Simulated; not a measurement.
# C3Li4, PBE: a self-consistent calculation at fixed positions

Program: an electronic-structure code (development build), plane waves with its own PAW datasets. The cell is a crystal's, with a point defect. It was generated, and needn't be a real material.

## Input

Lengths are in Å, energies in eV and positions fractional. Keys for the starting density, mixing and convergence are left out.

```yaml
crystal:
  lattice:
    - [1.798851, 2.377954, 2.676147]
    - [3.596971, -4.753124, -0.001984]
    - [1.799995, 2.376587, -2.675701]
  atoms:
    - { symbol: C, position: [0.568375, 0.444103, 0.558815] }
    - { symbol: C, position: [0.07356, 0.939237, 0.071887] }
    - { symbol: C, position: [0.431292, 0.555494, 0.431904] }
    - { symbol: Li, position: [0.988331, 0.244275, 0.52369] }
    - { symbol: Li, position: [0.480942, 0.749599, 0.012776] }
    - { symbol: Li, position: [0.520895, 0.250879, 0.980437] }
    - { symbol: Li, position: [0.011667, 0.74951, 0.485357] }
kpoints:
  mp_grid: { grid: [5, 3, 5], shift: [0.5, 0.0, 0.5] }
magnetization:
  spin_polarized: false
scf:
  occupations: { method: fermi_dirac, width: 0.141 }
  lower_state_search: "off"
hamiltonian:
  pseudopotentials: { kind: paw }
  xc: pbe
total_charge: 2
basis:
  ecutwfc: 420
```

## Result

- Free energy: -1569.5730 eV per cell, -224.2247 eV per atom (its zero depends on the PAW datasets)
- Energy extrapolated to zero smearing: -1569.3704 eV per cell
- Valence electrons: 22
- k-points at the start of the run: 38
- Spin: not polarised

Electrons near each atom are the smooth valence density's integral over a sphere (radii in Å: C 1.06, Li 1.40). The spheres may overlap, only waves up to 11 Å⁻¹ are summed, and the values aren't ionic charges.

| Atom | Electrons |
|---|---|
| C 1 | 4.33 |
| C 2 | 2.97 |
| C 3 | 4.31 |
| Li 4 | 2.55 |
| Li 5 | 2.76 |
| Li 6 | 2.56 |
| Li 7 | 2.77 |

Long-wave Fourier components of the smooth valence density, as its integral over the cell times exp(-iG·r), in electrons:

| h k l | d, Å | Re | Im |
|---|---|---|---|
| 0 1 0 | 5.737 | -3.50 | 1.30 |
| 0 0 1 | 3.914 | -3.04 | -1.21 |
| 1 0 0 | 3.914 | -2.95 | -1.26 |
| 1 -1 0 | 3.555 | 4.80 | -1.97 |
| 0 1 -1 | 3.553 | 4.70 | 1.82 |
| 0 1 1 | 2.986 | 7.55 | -0.01 |
| 1 1 0 | 2.985 | 7.62 | -0.17 |
| 1 -1 1 | 2.901 | -1.39 | -1.97 |
| 1 0 1 | 2.869 | -2.98 | -1.52 |
| 0 2 0 | 2.868 | -2.35 | 1.35 |
| 1 0 -1 | 2.676 | -0.91 | -0.14 |
| 1 -2 0 | 2.550 | -0.98 | -1.43 |
| 0 2 -1 | 2.549 | -1.07 | 1.90 |
| 1 -1 -1 | 2.426 | -1.99 | -0.45 |

This state isn't known to be the ground state.
